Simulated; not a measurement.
# Rb2Ag2Br4, r2SCAN: a self-consistent calculation at fixed positions

Program: an electronic-structure code (development build), plane waves with its own PAW datasets. The cell is a known structure type with other elements put in, then strained and with its atoms displaced. It was generated, and needn't be a real material.

## Input

Lengths are in Å, energies in eV and positions fractional. Keys for the starting density, mixing and convergence are left out.

```yaml
crystal:
  lattice:
    - [-0.040083, 4.481222, 0.039235]
    - [10.342529, -2.327753, -0.071441]
    - [0.030983, -0.050997, -5.749055]
  atoms:
    - { symbol: Rb, position: [0.582695, 0.192084, 0.728291] }
    - { symbol: Rb, position: [0.397633, 0.859397, 0.244174] }
    - { symbol: Ag, position: [0.161229, 0.411258, 0.21493] }
    - { symbol: Ag, position: [0.73325, 0.597141, 0.757506] }
    - { symbol: Br, position: [0.014391, 0.868014, 0.729494] }
    - { symbol: Br, position: [0.045594, 0.13276, 0.197644] }
    - { symbol: Br, position: [0.215011, 0.423398, 0.73569] }
    - { symbol: Br, position: [0.762804, 0.531252, 0.323573] }
kpoints:
  mp_grid: { grid: [4, 2, 3], shift: [0.0, 0.5, 0.0] }
magnetization:
  spin_polarized: false
scf:
  occupations: { method: cold, width: 0.0738 }
  lower_state_search: "off"
hamiltonian:
  pseudopotentials: { kind: paw }
  xc: r2scan
basis:
  ecutwfc: 500
```

## Result

- Free energy: -32944.3276 eV per cell, -4118.0409 eV per atom (its zero depends on the PAW datasets)
- Energy extrapolated to zero smearing: -32944.3276 eV per cell
- Valence electrons: 84
- k-points at the start of the run: 12
- Spin: not polarised

Electrons near each atom are the smooth valence density's integral over a sphere (radii in Å: Rb 1.40, Ag 1.40, Br 1.40). The spheres may overlap, only waves up to 11 Å⁻¹ are summed, and the values aren't ionic charges.

| Atom | Electrons |
|---|---|
| Rb 1 | 7.45 |
| Rb 2 | 7.45 |
| Ag 3 | 17.97 |
| Ag 4 | 17.91 |
| Br 5 | 6.08 |
| Br 6 | 6.09 |
| Br 7 | 6.17 |
| Br 8 | 6.19 |

Long-wave Fourier components of the smooth valence density, as its integral over the cell times exp(-iG·r), in electrons:

| h k l | d, Å | Re | Im |
|---|---|---|---|
| 0 1 0 | 10.321 | -25.6 | -2.33 |
| 0 0 1 | 5.748 | 1.90 | 1.16 |
| 0 2 0 | 5.160 | 13.5 | 3.73 |
| 0 1 1 | 5.044 | -11.3 | -3.98 |
| 0 1 -1 | 5.000 | 10.5 | -0.93 |
| 1 -1 0 | 4.394 | 8.48 | 0.01 |
| 1 0 0 | 4.363 | 7.36 | -0.07 |
| 0 2 1 | 3.860 | 22.6 | -3.88 |
| 0 2 -1 | 3.821 | -22.2 | 6.68 |
| 1 -2 0 | 3.784 | -26.3 | -8.16 |
| 1 1 0 | 3.725 | -18.2 | -8.01 |
| 1 -1 -1 | 3.524 | -25.2 | -4.62 |
| 1 0 -1 | 3.500 | 27.0 | 4.17 |
| 1 -1 1 | 3.459 | 27.4 | 15.2 |

This state isn't known to be the ground state.
